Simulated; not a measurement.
# BO4GeLi, PBE: a self-consistent calculation at fixed positions

Program: an electronic-structure code (development build), plane waves with its own PAW datasets. The cell matches entry 4001743 of the Crystallography Open Database, at 0.987 times its volume per atom.

## Input

Lengths are in Å, energies in eV and positions fractional. Keys for the starting density, mixing and convergence are left out.

```yaml
crystal:
  lattice:
    - [0.0, 4.481567, 0.0]
    - [4.481567, 0.0, 0.0]
    - [2.240784, 2.240784, -3.435145]
  atoms:
    - { symbol: B, position: [0.75, 0.25, 0.5] }
    - { symbol: O, position: [0.4177, 0.3012, 0.7358] }
    - { symbol: O, position: [0.6988, 0.1535, 0.2642] }
    - { symbol: O, position: [0.8465, 0.963, 0.7358] }
    - { symbol: O, position: [0.037, 0.5823, 0.2642] }
    - { symbol: Ge, position: [0.0, 0.0, 0.0] }
    - { symbol: Li, position: [0.5, 0.5, 0.0] }
kpoints:
  mp_grid: { grid: [5, 5, 5], shift: [0.0, 0.0, 0.5] }
magnetization:
  spin_polarized: false
scf:
  occupations: { method: fermi_dirac }
  lower_state_search: "off"
hamiltonian:
  pseudopotentials: { kind: paw }
  xc: pbe
basis:
  ecutwfc: 420
```

## Result

- Free energy: -6929.9279 eV per cell, -989.9897 eV per atom (its zero depends on the PAW datasets)
- Energy extrapolated to zero smearing: -6929.9279 eV per cell
- Valence electrons: 44
- k-points at the start of the run: 21
- Spin: not polarised

Electrons near each atom are the smooth valence density's integral over a sphere (radii in Å: B 1.15, O 0.95, Ge 1.40, Li 1.40). The spheres may overlap, only waves up to 11 Å⁻¹ are summed, and the values aren't ionic charges.

| Atom | Electrons |
|---|---|
| B 1 | 5.13 |
| O 2 | 5.92 |
| O 3 | 5.92 |
| O 4 | 5.92 |
| O 5 | 5.92 |
| Ge 6 | 15.13 |
| Li 7 | 3.50 |

Long-wave Fourier components of the smooth valence density, as its integral over the cell times exp(-iG·r), in electrons:

| h k l | d, Å | Re | Im |
|---|---|---|---|
| 0 1 0 | 3.754 | 10.2 | -6.79 |
| 0 1 1 | 3.754 | 10.2 | 6.79 |
| 1 0 0 | 3.754 | 10.2 | 6.79 |
| 1 0 1 | 3.754 | 10.2 | -6.79 |
| 0 0 1 | 3.435 | 9.01 | 0.00 |
| 1 -1 0 | 3.169 | 8.35 | 0.00 |
| 1 1 1 | 3.169 | 8.35 | 0.00 |
| 1 1 0 | 2.329 | 10.7 | 12.6 |
| 1 -1 1 | 2.329 | 10.7 | 12.6 |
| 1 -1 -1 | 2.329 | 10.7 | -12.6 |
| 1 1 2 | 2.329 | 10.7 | -12.6 |
| 0 2 1 | 2.241 | 0.17 | 0.00 |
| 2 0 1 | 2.241 | 0.17 | 0.00 |
| 0 1 -1 | 2.039 | 4.58 | -2.29 |

This state isn't known to be the ground state.
